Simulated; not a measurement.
# Rb2F6Ge, a composed functional: a self-consistent calculation at fixed positions

Program: an electronic-structure code (development build), plane waves with its own PAW datasets. The cell is strained, with displaced atoms. It was generated, and needn't be a real material.

## Input

Lengths are in Å, energies in eV and positions fractional. Keys for the starting density, mixing and convergence are left out.

```yaml
crystal:
  lattice:
    - [5.892522, -0.005762, -0.032419]
    - [-2.951251, 5.050364, 0.019612]
    - [-0.026682, 0.003233, 4.749433]
  atoms:
    - { symbol: Rb, position: [0.319791, 0.65542, 0.708883] }
    - { symbol: Rb, position: [0.665903, 0.330015, 0.292074] }
    - { symbol: F, position: [0.138157, 0.854285, 0.228633] }
    - { symbol: F, position: [0.137906, 0.28532, 0.206922] }
    - { symbol: F, position: [0.715734, 0.849764, 0.210245] }
    - { symbol: F, position: [0.834227, 0.123804, 0.770883] }
    - { symbol: F, position: [0.274153, 0.127517, 0.790558] }
    - { symbol: F, position: [0.844352, 0.683386, 0.799052] }
    - { symbol: Ge, position: [0.019585, 0.015625, 0.991585] }
kpoints:
  mp_grid: { grid: [4, 4, 4], shift: [0.5, 0.0, 0.0] }
magnetization:
  spin_polarized: false
scf:
  occupations: { method: fermi_dirac }
  lower_state_search: "off"
hamiltonian:
  pseudopotentials: { kind: paw }
  xc: { exchange: { pbe: 0.73, b88: 0.27 }, correlation: pbe }
basis:
  ecutwfc: 420
```

## Result

- Free energy: -15698.8872 eV per cell, -1744.3208 eV per atom (its zero depends on the PAW datasets)
- Energy extrapolated to zero smearing: -15698.8872 eV per cell
- Valence electrons: 74
- k-points at the start of the run: 32
- Spin: not polarised

Electrons near each atom are the smooth valence density's integral over a sphere (radii in Å: Rb 1.40, F 0.96, Ge 1.40). The spheres may overlap, only waves up to 11 Å⁻¹ are summed, and the values aren't ionic charges.

| Atom | Electrons |
|---|---|
| Rb 1 | 7.47 |
| Rb 2 | 7.47 |
| F 3 | 6.76 |
| F 4 | 6.81 |
| F 5 | 6.73 |
| F 6 | 6.74 |
| F 7 | 6.87 |
| F 8 | 6.72 |
| Ge 9 | 15.89 |

Long-wave Fourier components of the smooth valence density, as its integral over the cell times exp(-iG·r), in electrons:

| h k l | d, Å | Re | Im |
|---|---|---|---|
| 1 -1 0 | 5.093 | 17.6 | -0.97 |
| 1 0 0 | 5.085 | 18.5 | -0.54 |
| 0 1 0 | 5.048 | 17.6 | -0.53 |
| 0 0 1 | 4.749 | 16.7 | 0.49 |
| 1 -1 -1 | 3.491 | 16.3 | -0.14 |
| 1 0 -1 | 3.486 | 12.3 | -0.86 |
| 0 1 1 | 3.461 | 11.8 | -0.33 |
| 0 1 -1 | 3.457 | 14.4 | -0.87 |
| 1 -1 1 | 3.456 | 13.3 | -1.06 |
| 1 0 1 | 3.455 | 14.7 | -0.95 |
| 2 -1 0 | 2.946 | 8.65 | -1.85 |
| 1 -2 0 | 2.925 | 8.23 | 1.05 |
| 1 1 0 | 2.920 | 8.17 | -2.19 |
| 2 -2 0 | 2.547 | -8.87 | -0.29 |

This state isn't known to be the ground state.
